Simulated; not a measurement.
# W3Al6, PBE: a self-consistent calculation at fixed positions

Program: an electronic-structure code (development build), plane waves with its own PAW datasets. The cell is strained, with displaced atoms. It was generated, and needn't be a real material.

## Input

Lengths are in Å, energies in eV and positions fractional. Keys for the starting density, mixing and convergence are left out.

```yaml
crystal:
  lattice:
    - [4.587319, 0.009836, -0.0339]
    - [-2.285142, 3.91535, 0.001209]
    - [-0.047221, -0.025318, 6.458705]
  atoms:
    - { symbol: W, position: [0.512675, 0.489975, 0.171619] }
    - { symbol: W, position: [0.007304, 0.47641, 0.83735] }
    - { symbol: W, position: [0.48819, 0.005602, 0.50302] }
    - { symbol: Al, position: [0.836261, 0.157272, 0.16314] }
    - { symbol: Al, position: [0.690359, 0.83684, 0.837611] }
    - { symbol: Al, position: [0.8528, 0.675227, 0.490606] }
    - { symbol: Al, position: [0.169035, 0.86274, 0.197507] }
    - { symbol: Al, position: [0.33063, 0.188661, 0.845804] }
    - { symbol: Al, position: [0.14588, 0.331156, 0.478616] }
kpoints:
  mp_grid: { grid: [5, 5, 3], shift: [0.0, 0.5, 0.0] }
magnetization:
  spin_polarized: false
scf:
  occupations: { method: fermi_dirac }
  lower_state_search: "off"
hamiltonian:
  pseudopotentials: { kind: paw }
  xc: pbe
basis:
  ecutwfc: 420
```

## Result

- Free energy: -34375.6554 eV per cell, -3819.5173 eV per atom (its zero depends on the PAW datasets)
- Energy extrapolated to zero smearing: -34375.5729 eV per cell
- Valence electrons: 60
- k-points at the start of the run: 38
- Spin: not polarised

Electrons near each atom are the smooth valence density's integral over a sphere (radii in Å: W 1.40, Al 1.40). The spheres may overlap, only waves up to 11 Å⁻¹ are summed, and the values aren't ionic charges.

| Atom | Electrons |
|---|---|
| W 1 | 13.01 |
| W 2 | 12.85 |
| W 3 | 12.93 |
| Al 4 | 3.09 |
| Al 5 | 2.94 |
| Al 6 | 3.09 |
| Al 7 | 3.18 |
| Al 8 | 3.01 |
| Al 9 | 3.02 |

Long-wave Fourier components of the smooth valence density, as its integral over the cell times exp(-iG·r), in electrons:

| h k l | d, Å | Re | Im |
|---|---|---|---|
| 0 0 1 | 6.458 | -0.18 | -0.84 |
| 1 0 0 | 3.966 | -7.85 | -0.34 |
| 1 -1 0 | 3.952 | -7.83 | -0.56 |
| 0 1 0 | 3.920 | -8.00 | -2.55 |
| 1 0 -1 | 3.405 | 7.00 | -12.0 |
| 1 -1 -1 | 3.384 | 10.2 | 14.5 |
| 0 1 -1 | 3.363 | -15.6 | -1.15 |
| 1 -1 1 | 3.358 | 5.04 | -11.7 |
| 1 0 1 | 3.355 | 8.36 | 13.7 |
| 0 1 1 | 3.339 | -14.3 | -0.67 |
| 0 0 2 | 3.229 | -0.16 | 0.74 |
| 1 0 -2 | 2.525 | -5.81 | -10.6 |
| 1 -1 -2 | 2.511 | -4.54 | 8.67 |
| 0 1 -2 | 2.502 | 10.8 | 0.86 |

This state isn't known to be the ground state.
